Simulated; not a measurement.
# PMn3Ge, HSE06: a self-consistent calculation at fixed positions

Program: an electronic-structure code (development build), plane waves with its own PAW datasets. The cell is a known structure type with other elements put in, at an estimated volume. It was generated, and needn't be a real material.

## Input

Lengths are in Å, energies in eV and positions fractional. Keys for the starting density, mixing and convergence are left out.

```yaml
crystal:
  lattice:
    - [4.131424, 0.0, 0.0]
    - [0.0, 4.131424, 0.0]
    - [0.0, 0.0, 4.131424]
  atoms:
    - { symbol: P, position: [0.0, 0.0, 0.0] }
    - { symbol: Mn, position: [0.0, 0.5, 0.5] }
    - { symbol: Mn, position: [0.5, 0.0, 0.5] }
    - { symbol: Mn, position: [0.5, 0.5, 0.0] }
    - { symbol: Ge, position: [0.5, 0.5, 0.5] }
kpoints:
  mp_grid: { grid: [3, 3, 3], shift: [0, 0, 0] }
magnetization:
  spin_polarized: false
scf:
  occupations: { method: fermi_dirac }
hamiltonian:
  pseudopotentials: { kind: paw }
  xc: hse06
basis:
  ecutwfc: 420
```

## Result

The hybrid ran on the mesh above. Its free energy and density were then corrected to a 4×4×4 mesh, by adding the change that a PBE run showed between the two meshes.

- Free energy: -16732.7398 eV per cell, -3346.5480 eV per atom (its zero depends on the PAW datasets)
- Valence electrons: 64
- k-points at the start of the run: 4
- Spin: not polarised

Electrons near each atom are the smooth valence density's integral over a sphere (radii in Å: P 1.39, Mn 1.40, Ge 1.40). The spheres may overlap, only waves up to 11 Å⁻¹ are summed, and the values aren't ionic charges.

| Atom | Electrons |
|---|---|
| P 1 | 4.17 |
| Mn 2 | 14.98 |
| Mn 3 | 14.98 |
| Mn 4 | 14.98 |
| Ge 5 | 15.28 |

Long-wave Fourier components of the smooth valence density, as its integral over the cell times exp(-iG·r), in electrons:

| h k l | d, Å | Re | Im |
|---|---|---|---|
| 0 0 1 | 4.131 | -20.7 | 0.00 |
| 0 1 0 | 4.131 | -20.7 | 0.00 |
| 1 0 0 | 4.131 | -20.7 | 0.00 |
| 0 1 1 | 2.921 | 0.97 | 0.00 |
| 0 1 -1 | 2.921 | 0.97 | 0.00 |
| 1 0 1 | 2.921 | 0.97 | 0.00 |
| 1 0 -1 | 2.921 | 0.97 | 0.00 |
| 1 1 0 | 2.921 | 0.97 | 0.00 |
| 1 -1 0 | 2.921 | 0.97 | 0.00 |
| 1 1 1 | 2.385 | 18.8 | 0.00 |
| 1 1 -1 | 2.385 | 18.8 | 0.00 |
| 1 -1 1 | 2.385 | 18.8 | 0.00 |
| 1 -1 -1 | 2.385 | 18.8 | 0.00 |
| 0 0 2 | 2.066 | 31.1 | 0.00 |

This state isn't known to be the ground state.
